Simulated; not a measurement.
# OH, Hartree-Fock: a self-consistent calculation at fixed positions

Program: an electronic-structure code (development build), plane waves with its own PAW datasets. The system is an isolated atom, molecule or cluster in a periodic box.

## Input

Lengths are in Å, energies in eV and positions fractional. Keys for the starting density, mixing and convergence are left out.

```yaml
crystal:
  lattice:
    - [9.814583, 0.0, 0.0]
    - [0.0, 9.833409, 0.0]
    - [0.0, 0.0, 9.975469]
  atoms:
    - { symbol: O, position: [0.535243553, 0.476082582, 0.527061213], spin: 1.0 }
    - { symbol: H, position: [0.464756447, 0.523917418, 0.472938787] }
kpoints:
  mp_grid: { grid: [1, 1, 1], shift: [0, 0, 0] }
magnetization:
  spin_polarized: true
scf:
  occupations: { method: fermi_dirac }
hamiltonian:
  pseudopotentials: { kind: paw }
  xc: hf
basis:
  ecutwfc: 420
```

## Result

- Free energy: -572.9642 eV per cell, -286.4821 eV per atom (its zero depends on the PAW datasets)
- Energy extrapolated to zero smearing: -572.9642 eV per cell
- Valence electrons: 7
- k-points at the start of the run: 1
- Spin: collinear
- Total spin moment of the cell: about 1.0 μB

Electrons near each atom are the smooth valence density's integral over a sphere (radii in Å: O 0.95, H 0.66). The spheres may overlap, only waves up to 11 Å⁻¹ are summed, and the values aren't ionic charges. The spin moments are the program's own, from other spheres that don't overlap.

| Atom | Electrons | Spin moment, μB |
|---|---|---|
| O 1 | 5.52 | 0.36 |
| H 2 | 0.99 | -0.01 |

Long-wave Fourier components of the smooth valence density, as its integral over the cell times exp(-iG·r), in electrons:

| h k l | d, Å | Re | Im |
|---|---|---|---|
| 0 0 1 | 9.976 | -6.66 | 0.94 |
| 0 1 0 | 9.833 | -6.67 | -0.83 |
| 1 0 0 | 9.815 | -6.60 | 1.22 |
| 0 1 1 | 7.003 | 6.47 | -0.10 |
| 0 1 -1 | 7.003 | 6.22 | 1.69 |
| 1 0 1 | 6.996 | 6.03 | -2.03 |
| 1 0 -1 | 6.996 | 6.54 | -0.28 |
| 1 1 0 | 6.947 | 6.51 | -0.38 |
| 1 -1 0 | 6.947 | 6.07 | -1.93 |
| 1 1 1 | 5.701 | -6.08 | 1.22 |
| 1 1 -1 | 5.701 | -6.33 | -0.52 |
| 1 -1 1 | 5.701 | -5.41 | 2.65 |
| 1 -1 -1 | 5.701 | -6.14 | 1.03 |
| 0 0 2 | 4.988 | 5.75 | -1.66 |

This state isn't known to be the ground state.
